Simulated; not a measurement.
# P2B4Zn4, PBE: a self-consistent calculation at fixed positions

Program: an electronic-structure code (development build), plane waves with its own PAW datasets. The cell is a known structure type with other elements put in, at an estimated volume. It was generated, and needn't be a real material.

## Input

Lengths are in Å, energies in eV and positions fractional. Keys for the starting density, mixing and convergence are left out.

```yaml
crystal:
  lattice:
    - [0.0, 4.386635, 2.768707]
    - [0.0, -4.386635, 2.768707]
    - [5.035135, 0.0, -2.768707]
  atoms:
    - { symbol: P, position: [0.0, 0.0, 0.0] }
    - { symbol: P, position: [0.75, 0.25, 0.5] }
    - { symbol: B, position: [0.3245, 0.6755, 0.0] }
    - { symbol: B, position: [0.6755, 0.3245, 0.0] }
    - { symbol: B, position: [0.4255, 0.5745, 0.5] }
    - { symbol: B, position: [0.0745, 0.9255, 0.5] }
    - { symbol: Zn, position: [0.3707, 0.3707, 0.7414] }
    - { symbol: Zn, position: [0.6293, 0.6293, 0.2586] }
    - { symbol: Zn, position: [0.3793, 0.8793, 0.7586] }
    - { symbol: Zn, position: [0.1207, 0.6207, 0.2414] }
kpoints:
  mp_grid: { grid: [4, 4, 4], shift: [0.5, 0.5, 0.5] }
magnetization:
  spin_polarized: false
scf:
  occupations: { method: gaussian, width: 0.2502 }
  lower_state_search: "off"
hamiltonian:
  pseudopotentials: { kind: paw }
  xc: pbe
basis:
  ecutwfc: 420
```

## Result

- Free energy: -15396.3022 eV per cell, -1539.6302 eV per atom (its zero depends on the PAW datasets)
- Energy extrapolated to zero smearing: -15396.2257 eV per cell
- Valence electrons: 70
- k-points at the start of the run: 15
- Spin: not polarised

Electrons near each atom are the smooth valence density's integral over a sphere (radii in Å: P 1.39, B 1.15, Zn 1.40). The spheres may overlap, only waves up to 11 Å⁻¹ are summed, and the values aren't ionic charges.

| Atom | Electrons |
|---|---|
| P 1 | 3.97 |
| P 2 | 3.97 |
| B 3 | 2.90 |
| B 4 | 2.90 |
| B 5 | 2.90 |
| B 6 | 2.90 |
| Zn 7 | 12.30 |
| Zn 8 | 12.30 |
| Zn 9 | 12.30 |
| Zn 10 | 12.30 |

Long-wave Fourier components of the smooth valence density, as its integral over the cell times exp(-iG·r), in electrons:

| h k l | d, Å | Re | Im |
|---|---|---|---|
| 0 1 0 | 4.246 | -12.4 | 12.4 |
| 0 1 -1 | 4.246 | -12.4 | -12.4 |
| 1 0 0 | 4.246 | -12.4 | -12.4 |
| 1 0 -1 | 4.246 | -12.4 | 12.4 |
| 1 -1 1 | 3.308 | -1.57 | 0.00 |
| 1 -1 -1 | 3.308 | -1.57 | 0.00 |
| 0 1 1 | 2.728 | 12.4 | 12.4 |
| 0 1 -2 | 2.728 | 12.4 | -12.4 |
| 1 0 1 | 2.728 | 12.4 | -12.4 |
| 1 0 -2 | 2.728 | 12.4 | 12.4 |
| 0 0 2 | 2.518 | -24.1 | 0.00 |
| 1 -2 0 | 2.505 | -7.46 | 7.46 |
| 1 -2 1 | 2.505 | -7.46 | -7.46 |
| 2 -1 0 | 2.505 | -7.46 | 7.46 |

This state isn't known to be the ground state.
